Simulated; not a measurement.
# Ba2RuMoO5, PBE: a self-consistent calculation at fixed positions

Program: an electronic-structure code (development build), plane waves with its own PAW datasets. The cell is a crystal's, with a point defect. It was generated, and needn't be a real material.

## Input

Lengths are in Å, energies in eV and positions fractional. Keys for the starting density, mixing and convergence are left out.

```yaml
crystal:
  lattice:
    - [0.07444, 4.070064, 4.114949]
    - [4.049302, 0.073568, 4.115822]
    - [4.045797, 4.067431, 0.077073]
  atoms:
    - { symbol: Ba, position: [0.239997, 0.269708, 0.243808] }
    - { symbol: Ba, position: [0.740454, 0.748687, 0.750909] }
    - { symbol: Ru, position: [0.498869, 0.527153, 0.47511] }
    - { symbol: Mo, position: [0.00753, 0.986206, 0.996309] }
    - { symbol: O, position: [0.720149, 0.248757, 0.252617] }
    - { symbol: O, position: [0.280635, 0.768774, 0.229997] }
    - { symbol: O, position: [0.2536, 0.731233, 0.750158] }
    - { symbol: O, position: [0.278378, 0.251616, 0.711537] }
    - { symbol: O, position: [0.767073, 0.768239, 0.252001] }
kpoints:
  mp_grid: { grid: [4, 4, 4], shift: [0.5, 0.5, 0.0] }
magnetization:
  spin_polarized: false
scf:
  occupations: { method: fermi_dirac }
  lower_state_search: "off"
hamiltonian:
  pseudopotentials: { kind: paw }
  xc: pbe
basis:
  ecutwfc: 420
```

## Result

- Free energy: -25574.6279 eV per cell, -2841.6253 eV per atom (its zero depends on the PAW datasets)
- Energy extrapolated to zero smearing: -25574.5829 eV per cell
- Valence electrons: 80
- k-points at the start of the run: 32
- Spin: not polarised

Electrons near each atom are the smooth valence density's integral over a sphere (radii in Å: Ba 1.40, Ru 1.40, Mo 1.40, O 0.95). The spheres may overlap, only waves up to 11 Å⁻¹ are summed, and the values aren't ionic charges.

| Atom | Electrons |
|---|---|
| Ba 1 | 7.44 |
| Ba 2 | 7.44 |
| Ru 3 | 15.70 |
| Mo 4 | 12.99 |
| O 5 | 5.67 |
| O 6 | 5.75 |
| O 7 | 5.73 |
| O 8 | 5.65 |
| O 9 | 5.74 |

Long-wave Fourier components of the smooth valence density, as its integral over the cell times exp(-iG·r), in electrons:

| h k l | d, Å | Re | Im |
|---|---|---|---|
| 1 1 1 | 4.751 | -0.62 | -4.63 |
| 0 1 0 | 4.637 | -2.19 | 8.18 |
| 1 0 0 | 4.635 | -4.65 | -5.82 |
| 0 0 1 | 4.633 | -2.48 | -7.09 |
| 1 1 0 | 4.076 | 15.8 | 0.42 |
| 1 0 1 | 4.031 | 25.9 | 1.63 |
| 0 1 1 | 4.009 | 15.8 | 1.36 |
| 2 1 1 | 2.893 | 18.8 | 6.14 |
| 1 2 1 | 2.886 | 9.87 | -2.53 |
| 1 1 2 | 2.868 | 17.9 | 1.53 |
| 0 1 -1 | 2.840 | 17.7 | 0.32 |
| 1 0 -1 | 2.831 | 9.63 | -1.56 |
| 1 -1 0 | 2.818 | 17.6 | 0.79 |
| 2 2 1 | 2.481 | -4.49 | -0.74 |

This state isn't known to be the ground state.
